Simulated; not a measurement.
# Hf2Te2Ge2, a composed functional: a self-consistent calculation at fixed positions

Program: an electronic-structure code (development build), plane waves with its own PAW datasets. The cell is a known structure type with other elements put in, then strained and with its atoms displaced. It was generated, and needn't be a real material.

## Input

Lengths are in Å, energies in eV and positions fractional. Keys for the starting density, mixing and convergence are left out.

```yaml
crystal:
  lattice:
    - [3.834553, -0.026145, -0.033114]
    - [-0.026145, 3.887015, -0.042121]
    - [-0.074355, -0.094579, 8.816036]
  atoms:
    - { symbol: Hf, position: [0.031358, 0.442555, 0.240014] }
    - { symbol: Hf, position: [0.533624, 0.0425, 0.770085] }
    - { symbol: Te, position: [0.92325, 0.517699, 0.603751] }
    - { symbol: Te, position: [0.436929, 0.950872, 0.391324] }
    - { symbol: Ge, position: [0.961143, 0.032448, 0.002013] }
    - { symbol: Ge, position: [0.49732, 0.490893, 0.99753] }
kpoints:
  mp_grid: { grid: [3, 3, 1], shift: [0, 0, 0] }
magnetization:
  spin_polarized: false
scf:
  occupations: { method: fermi_dirac }
hamiltonian:
  pseudopotentials: { kind: paw }
  xc: { preset: r2scan0, exx: 0.132 }
basis:
  ecutwfc: 500
```

## Result

The hybrid ran on the mesh above. Its free energy and density were then corrected to a 5×5×2 mesh, by adding the change that an r2SCAN run showed between the two meshes.

- Free energy: -54058.7897 eV per cell, -9009.7983 eV per atom (its zero depends on the PAW datasets)
- Valence electrons: 112
- k-points at the start of the run: 5
- Spin: not polarised

Electrons near each atom are the smooth valence density's integral over a sphere (radii in Å: Hf 1.40, Te 1.40, Ge 1.40). The spheres may overlap, only waves up to 11 Å⁻¹ are summed, and the values aren't ionic charges.

| Atom | Electrons |
|---|---|
| Hf 1 | 23.90 |
| Hf 2 | 23.93 |
| Te 3 | 14.24 |
| Te 4 | 14.26 |
| Ge 5 | 13.23 |
| Ge 6 | 13.18 |

Long-wave Fourier components of the smooth valence density, as its integral over the cell times exp(-iG·r), in electrons:

| h k l | d, Å | Re | Im |
|---|---|---|---|
| 0 0 1 | 8.813 | 7.87 | -0.46 |
| 0 0 2 | 4.407 | -12.5 | 2.86 |
| 0 1 0 | 3.886 | -0.08 | -10.5 |
| 1 0 0 | 3.834 | -0.67 | 3.63 |
| 0 1 -1 | 3.585 | 1.97 | -30.3 |
| 1 0 -1 | 3.538 | 12.0 | 27.4 |
| 0 1 1 | 3.528 | 1.15 | 15.5 |
| 1 0 1 | 3.494 | -14.7 | -23.4 |
| 0 1 -2 | 2.947 | 0.55 | -14.5 |
| 0 0 3 | 2.938 | 17.1 | 1.38 |
| 1 0 -2 | 2.917 | -6.69 | 25.4 |
| 0 1 2 | 2.884 | -2.30 | 31.3 |
| 1 0 2 | 2.868 | 5.94 | -20.3 |
| 1 -1 0 | 2.748 | -28.4 | 5.85 |

This state isn't known to be the ground state.
